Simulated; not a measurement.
# Bi4O8Br4B4, r2SCAN: a self-consistent calculation at fixed positions

Program: an electronic-structure code (development build), plane waves with its own PAW datasets. The cell is a slab in vacuum. It was generated, and needn't be a real material.

## Input

Lengths are in Å, energies in eV and positions fractional. Keys for the starting density, mixing and convergence are left out.

```yaml
crystal:
  lattice:
    - [6.513418, 0.0, 0.0]
    - [0.005035, 5.223664, 0.0]
    - [0.0, 0.0, 25.72418583]
  atoms:
    - { symbol: Bi, position: [0.042157, 0.749149, 0.42810054] }
    - { symbol: Bi, position: [0.365256, 0.748706, 0.6001558] }
    - { symbol: Bi, position: [0.281618, 0.246543, 0.38166797] }
    - { symbol: Bi, position: [0.661997, 0.263868, 0.57871134] }
    - { symbol: O, position: [0.266655, 0.024498, 0.44535122] }
    - { symbol: O, position: [0.595208, 0.051043, 0.64160516] }
    - { symbol: O, position: [0.087179, 0.478261, 0.35358377] }
    - { symbol: O, position: [0.430991, 0.483214, 0.54020836] }
    - { symbol: O, position: [0.057692, 0.983971, 0.36040046] }
    - { symbol: O, position: [0.423951, 0.988061, 0.54002581] }
    - { symbol: O, position: [0.252461, 0.497643, 0.44897174] }
    - { symbol: O, position: [0.599345, 0.520918, 0.64207513] }
    - { symbol: Br, position: [0.576697, 0.755487, 0.35080554] }
    - { symbol: Br, position: [0.919955, 0.760914, 0.55295542] }
    - { symbol: Br, position: [0.758778, 0.245455, 0.45161146] }
    - { symbol: Br, position: [0.089907, 0.244983, 0.64180292] }
    - { symbol: B, position: [0.507512, 0.743439, 0.47479332] }
    - { symbol: B, position: [0.849236, 0.737353, 0.66957166] }
    - { symbol: B, position: [0.779624, 0.284725, 0.33042834] }
    - { symbol: B, position: [0.194777, 0.251559, 0.51986639] }
kpoints:
  mp_grid: { grid: [3, 4, 1], shift: [0.5, 0.5, 0.0] }
magnetization:
  spin_polarized: false
scf:
  occupations: { method: cold, width: 0.2867 }
  lower_state_search: "off"
hamiltonian:
  pseudopotentials: { kind: paw }
  xc: r2scan
efield:
  axis: 3
  dipole_correction: true
  amplitude: -0.014
basis:
  ecutwfc: 500
```

## Result

- Free energy: -65963.4655 eV per cell, -3298.1733 eV per atom (its zero depends on the PAW datasets)
- Energy extrapolated to zero smearing: -65963.4781 eV per cell
- Valence electrons: 148
- k-points at the start of the run: 6
- Spin: not polarised

Electrons near each atom are the smooth valence density's integral over a sphere (radii in Å: Bi 1.40, O 0.95, Br 1.40, B 1.15). The spheres may overlap, only waves up to 11 Å⁻¹ are summed, and the values aren't ionic charges.

| Atom | Electrons |
|---|---|
| Bi 1 | 13.01 |
| Bi 2 | 12.89 |
| Bi 3 | 13.27 |
| Bi 4 | 12.95 |
| O 5 | 5.72 |
| O 6 | 5.59 |
| O 7 | 5.68 |
| O 8 | 5.68 |
| O 9 | 5.65 |
| O 10 | 5.66 |
| O 11 | 5.72 |
| O 12 | 5.59 |
| Br 13 | 5.97 |
| Br 14 | 6.07 |
| Br 15 | 6.01 |
| Br 16 | 5.99 |
| B 17 | 1.82 |
| B 18 | 1.79 |
| B 19 | 1.76 |
| B 20 | 1.87 |

Long-wave Fourier components of the smooth valence density, as its integral over the cell times exp(-iG·r), in electrons:

| h k l | d, Å | Re | Im |
|---|---|---|---|
| 0 0 1 | 25.724 | -117 | -1.81 |
| 0 0 2 | 12.862 | 46.5 | 1.18 |
| 0 0 3 | 8.575 | 19.4 | 1.71 |
| 1 0 0 | 6.513 | -9.75 | -18.8 |
| 0 0 4 | 6.431 | -47.0 | -4.24 |
| 1 0 1 | 6.314 | -5.78 | -1.58 |
| 1 0 -1 | 6.314 | 23.5 | 35.2 |
| 1 0 2 | 5.811 | 15.9 | 18.4 |
| 1 0 -2 | 5.811 | -28.2 | -39.9 |
| 0 1 0 | 5.224 | -0.93 | -2.21 |
| 1 0 3 | 5.187 | -17.0 | -27.1 |
| 1 0 -3 | 5.187 | 21.6 | 29.8 |
| 0 0 5 | 5.145 | 36.2 | 3.87 |
| 0 1 1 | 5.119 | -0.90 | 0.42 |

This state isn't known to be the ground state.
